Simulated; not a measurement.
# N2Nb2Cr2, HSE06: a self-consistent calculation at fixed positions

Program: an electronic-structure code (development build), plane waves with its own PAW datasets. The cell is strained, with displaced atoms. It was generated, and needn't be a real material.

## Input

Lengths are in Å, energies in eV and positions fractional. Keys for the starting density, mixing and convergence are left out.

```yaml
crystal:
  lattice:
    - [2.963786, 0.001318, 0.023411]
    - [0.001318, 2.960729, -0.038962]
    - [0.056975, -0.09482, 7.120437]
  atoms:
    - { symbol: "N", position: [0.996172, 0.49314, 0.349259] }
    - { symbol: "N", position: [0.495155, 0.999659, 0.654603] }
    - { symbol: Nb, position: [0.005663, 0.506587, 0.670482], spin: 1.0 }
    - { symbol: Nb, position: [0.502067, 0.990709, 0.331839], spin: 1.0 }
    - { symbol: Cr, position: [4.0e-06, 0.485376, 0.086702], spin: 3.0 }
    - { symbol: Cr, position: [0.515178, 0.995902, 0.912874], spin: 3.0 }
kpoints:
  mp_grid: { grid: [6, 6, 3], shift: [0, 0, 0] }
magnetization:
  spin_polarized: true
scf:
  occupations: { method: fermi_dirac }
hamiltonian:
  pseudopotentials: { kind: paw }
  xc: hse06
basis:
  ecutwfc: 420
```

## Result

- Free energy: -16632.7281 eV per cell, -2772.1213 eV per atom (its zero depends on the PAW datasets)
- Energy extrapolated to zero smearing: -16632.6991 eV per cell
- Valence electrons: 64
- k-points at the start of the run: 56
- Spin: collinear
- Total spin moment of the cell: about 0.0 μB

Electrons near each atom are the smooth valence density's integral over a sphere (radii in Å: N 1.02, Nb 1.40, Cr 1.40). The spheres may overlap, only waves up to 11 Å⁻¹ are summed, and the values aren't ionic charges. The spin moments are the program's own, from other spheres that don't overlap.

| Atom | Electrons | Spin moment, μB |
|---|---|---|
| N 1 | 5.33 | 0.02 |
| N 2 | 5.35 | -0.02 |
| Nb 3 | 12.02 | 0.23 |
| Nb 4 | 12.00 | -0.23 |
| Cr 5 | 14.29 | 1.63 |
| Cr 6 | 14.35 | -1.58 |

Long-wave Fourier components of the smooth valence density, as the integral over the cell of the density times exp(-iG·r), in electrons:

| h k l | d, Å | Re | Im |
|---|---|---|---|
| 0 0 1 | 7.118 | 5.75 | 0.18 |
| 0 0 2 | 3.559 | -1.48 | 0.21 |
| 1 0 0 | 2.963 | 0.04 | 0.73 |
| 0 1 0 | 2.960 | 0.03 | -0.07 |
| 0 1 -1 | 2.759 | 0.58 | -4.33 |
| 1 0 1 | 2.751 | 0.03 | -2.81 |
| 1 0 -1 | 2.720 | 0.09 | 4.42 |
| 0 1 1 | 2.708 | -0.56 | 2.94 |
| 0 0 3 | 2.373 | 14.0 | -0.41 |
| 0 1 -2 | 2.306 | 0.73 | -17.0 |
| 1 0 2 | 2.295 | -0.92 | -16.0 |
| 1 0 -2 | 2.260 | 1.02 | 16.5 |
| 0 1 2 | 2.247 | -0.76 | 15.6 |
| 1 1 0 | 2.095 | -26.3 | -0.25 |

This state isn't known to be the ground state. A hybrid can settle in a wrong state on a partly filled d or f shell, so these values are doubtful.
